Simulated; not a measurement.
# CdTiO3, HSE06: a self-consistent calculation at fixed positions

Program: an electronic-structure code (development build), plane waves with its own PAW datasets. The cell matches entry 1010902 of the Crystallography Open Database, at 1.002 times its volume per atom.

## Input

Lengths are in Å, energies in eV and positions fractional. Keys for the starting density, mixing and convergence are left out.

```yaml
crystal:
  lattice:
    - [3.75306411, 0.0, 0.0]
    - [0.0, 3.75306411, 0.0]
    - [0.0, 0.0, 3.75306411]
  atoms:
    - { symbol: Cd, position: [0.0, 0.0, 0.0] }
    - { symbol: Ti, position: [0.5, 0.5, 0.5], spin: 1.0 }
    - { symbol: O, position: [0.0, 0.0, 0.5] }
    - { symbol: O, position: [0.5, 0.0, 0.0] }
    - { symbol: O, position: [0.0, 0.5, 0.0] }
kpoints:
  mp_grid: { grid: [5, 5, 5], shift: [0, 0, 0] }
magnetization:
  spin_polarized: true
scf:
  occupations: { method: cold, width: 0.043 }
hamiltonian:
  pseudopotentials: { kind: paw }
  xc: hse06
basis:
  ecutwfc: 420
```

## Result

- Free energy: -12450.7490 eV per cell, -2490.1498 eV per atom (its zero depends on the PAW datasets)
- Energy extrapolated to zero smearing: -12450.7488 eV per cell
- Valence electrons: 50
- k-points at the start of the run: 10
- Spin: collinear
- Total spin moment of the cell: about 1.6 μB

Electrons near each atom are the smooth valence density's integral over a sphere (radii in Å: Cd 1.40, Ti 1.40, O 0.95). The spheres may overlap, only waves up to 11 Å⁻¹ are summed, and the values aren't ionic charges. The spin moments are the program's own, from other spheres that don't overlap.

| Atom | Electrons | Spin moment, μB |
|---|---|---|
| Cd 1 | 20.87 | 0.00 |
| Ti 2 | 10.22 | 1.41 |
| O 3 | 5.84 | 0.02 |
| O 4 | 5.83 | -0.02 |
| O 5 | 5.83 | -0.01 |

Long-wave Fourier components of the smooth valence density, as the integral over the cell of the density times exp(-iG·r), in electrons:

| h k l | d, Å | Re | Im |
|---|---|---|---|
| 0 0 1 | 3.753 | 11.9 | 0.00 |
| 0 1 0 | 3.753 | 11.9 | 0.00 |
| 1 0 0 | 3.753 | 11.9 | 0.00 |
| 0 1 1 | 2.654 | 14.5 | 0.00 |
| 0 1 -1 | 2.654 | 14.5 | 0.00 |
| 1 0 1 | 2.654 | 14.6 | 0.00 |
| 1 0 -1 | 2.654 | 14.6 | 0.00 |
| 1 1 0 | 2.654 | 14.6 | 0.00 |
| 1 -1 0 | 2.654 | 14.6 | 0.00 |
| 1 1 1 | 2.167 | -5.31 | 0.00 |
| 1 1 -1 | 2.167 | -5.31 | 0.00 |
| 1 -1 1 | 2.167 | -5.31 | 0.00 |
| 1 -1 -1 | 2.167 | -5.31 | 0.00 |
| 0 0 2 | 1.877 | 21.4 | 0.00 |

This state isn't known to be the ground state. A hybrid can settle in a wrong state on a partly filled d or f shell, so these values are doubtful.
